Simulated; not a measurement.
# O, LDA: a self-consistent calculation at fixed positions

Program: an electronic-structure code (development build), plane waves with its own PAW datasets. The system is an isolated atom, molecule or cluster in a periodic box.

## Input

Lengths are in Å, energies in eV and positions fractional. Keys for the starting density, mixing and convergence are left out.

```yaml
crystal:
  lattice:
    - [10.710262, 0.0, 0.0]
    - [0.0, 9.733496, 0.0]
    - [0.0, 0.0, 10.134111]
  atoms:
    - { symbol: O, position: [0.512002, 0.049449, 0.906648] }
kpoints:
  mp_grid: { grid: [1, 1, 1], shift: [0.0, 0.0, 0.0] }
magnetization:
  spin_polarized: false
scf:
  occupations: { method: fermi_dirac, width: 0.0246 }
  lower_state_search: "off"
hamiltonian:
  pseudopotentials: { kind: paw }
  xc: lda
basis:
  ecutwfc: 420
```

## Result

- Free energy: -547.0619 eV per cell, -547.0619 eV per atom (its zero depends on the PAW datasets)
- Energy extrapolated to zero smearing: -547.0149 eV per cell
- Valence electrons: 6
- k-points at the start of the run: 1
- Spin: not polarised

Electrons near each atom are the smooth valence density's integral over a sphere (radii in Å: O 0.95). The spheres may overlap, only waves up to 11 Å⁻¹ are summed, and the values aren't ionic charges.

| Atom | Electrons |
|---|---|
| O 1 | 4.99 |

Long-wave Fourier components of the smooth valence density, as its integral over the cell times exp(-iG·r), in electrons:

| h k l | d, Å | Re | Im |
|---|---|---|---|
| 1 0 0 | 10.710 | -5.80 | 0.44 |
| 0 0 1 | 10.134 | 4.83 | 3.21 |
| 0 1 0 | 9.733 | 5.50 | -1.77 |
| 1 0 1 | 7.361 | -4.90 | -2.75 |
| 1 0 -1 | 7.361 | -4.43 | 3.45 |
| 1 1 0 | 7.203 | -5.19 | 2.11 |
| 1 -1 0 | 7.203 | -5.45 | -1.31 |
| 0 1 1 | 7.020 | 5.38 | 1.52 |
| 0 1 -1 | 7.020 | 3.48 | -4.36 |
| 1 1 1 | 5.871 | -5.31 | -1.08 |
| 1 1 -1 | 5.871 | -3.05 | 4.48 |
| 1 -1 1 | 5.871 | -3.69 | -3.97 |
| 1 -1 -1 | 5.871 | -5.09 | 1.86 |
| 2 0 0 | 5.355 | 5.25 | -0.80 |

This state isn't known to be the ground state.
